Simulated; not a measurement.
# V2Ba2Te6, r2SCAN +U: a self-consistent calculation at fixed positions

Program: an electronic-structure code (development build), plane waves with its own PAW datasets. The cell is a known structure type with other elements put in, then strained and with its atoms displaced. It was generated, and needn't be a real material.

## Input

Lengths are in Å, energies in eV and positions fractional. Keys for the starting density, mixing and convergence are left out.

```yaml
crystal:
  lattice:
    - [3.690374, 6.359628, -0.128255]
    - [-3.849735, 6.451636, -0.027399]
    - [-0.084473, -0.075269, 6.485305]
  atoms:
    - { symbol: V, position: [0.998207, 0.007112, 0.001044] }
    - { symbol: V, position: [0.998471, 0.995902, 0.502808] }
    - { symbol: Ba, position: [0.345934, 0.318343, 0.740379] }
    - { symbol: Ba, position: [0.663219, 0.672163, 0.252277] }
    - { symbol: Te, position: [0.173055, 0.177188, 0.261509] }
    - { symbol: Te, position: [0.829249, 0.353548, 0.75114] }
    - { symbol: Te, position: [0.658073, 0.174, 0.248777] }
    - { symbol: Te, position: [0.847202, 0.827323, 0.754145] }
    - { symbol: Te, position: [0.176616, 0.671843, 0.253629] }
    - { symbol: Te, position: [0.340785, 0.83438, 0.752378] }
kpoints:
  mp_grid: { grid: [3, 3, 3], shift: [0.0, 0.0, 0.5] }
magnetization:
  spin_polarized: false
scf:
  occupations: { method: fermi_dirac, width: 0.0819 }
  lower_state_search: "off"
hamiltonian:
  pseudopotentials: { kind: paw }
  xc: r2scan
  hubbard:
    projectors: all-electron-ortho-atomic
    sites: [{ species: V, l: d, u_eff: 2.91 }]
basis:
  ecutwfc: 500
```

## Result

- Free energy: -59734.9319 eV per cell, -5973.4932 eV per atom (its zero depends on the PAW datasets)
- Energy extrapolated to zero smearing: -59734.8523 eV per cell
- Valence electrons: 142
- k-points at the start of the run: 14
- Spin: not polarised

Electrons near each atom are the smooth valence density's integral over a sphere (radii in Å: V 1.40, Ba 1.40, Te 1.40). The spheres may overlap, only waves up to 11 Å⁻¹ are summed, and the values aren't ionic charges.

| Atom | Electrons |
|---|---|
| V 1 | 12.01 |
| V 2 | 12.03 |
| Ba 3 | 7.29 |
| Ba 4 | 7.29 |
| Te 5 | 14.17 |
| Te 6 | 14.18 |
| Te 7 | 14.20 |
| Te 8 | 14.23 |
| Te 9 | 14.21 |
| Te 10 | 14.20 |

Eigenvalues of the Hubbard occupation matrices (for one spin):

- V 1 3d: 0.09 0.15 0.34 0.46 0.86
- V 2 3d: 0.11 0.13 0.40 0.51 0.75

Long-wave Fourier components of the smooth valence density, as its integral over the cell times exp(-iG·r), in electrons:

| h k l | d, Å | Re | Im |
|---|---|---|---|
| 0 1 0 | 6.567 | 27.8 | 0.23 |
| 0 0 1 | 6.482 | -1.11 | 0.16 |
| 1 0 0 | 6.425 | 27.3 | -0.76 |
| 1 1 0 | 6.403 | 27.9 | -0.54 |
| 1 0 -1 | 4.645 | 12.4 | -0.11 |
| 0 1 1 | 4.639 | -12.5 | 0.04 |
| 1 1 -1 | 4.612 | -11.6 | 0.53 |
| 0 1 -1 | 4.588 | 12.8 | 0.70 |
| 1 1 1 | 4.501 | 12.9 | -1.20 |
| 1 0 1 | 4.485 | -12.8 | 3.23 |
| 1 -1 0 | 3.768 | 5.96 | -3.34 |
| 1 2 0 | 3.755 | 6.36 | 5.10 |
| 2 1 0 | 3.675 | 5.78 | 0.98 |
| 1 -1 -1 | 3.296 | -3.84 | 0.54 |

This state isn't known to be the ground state.
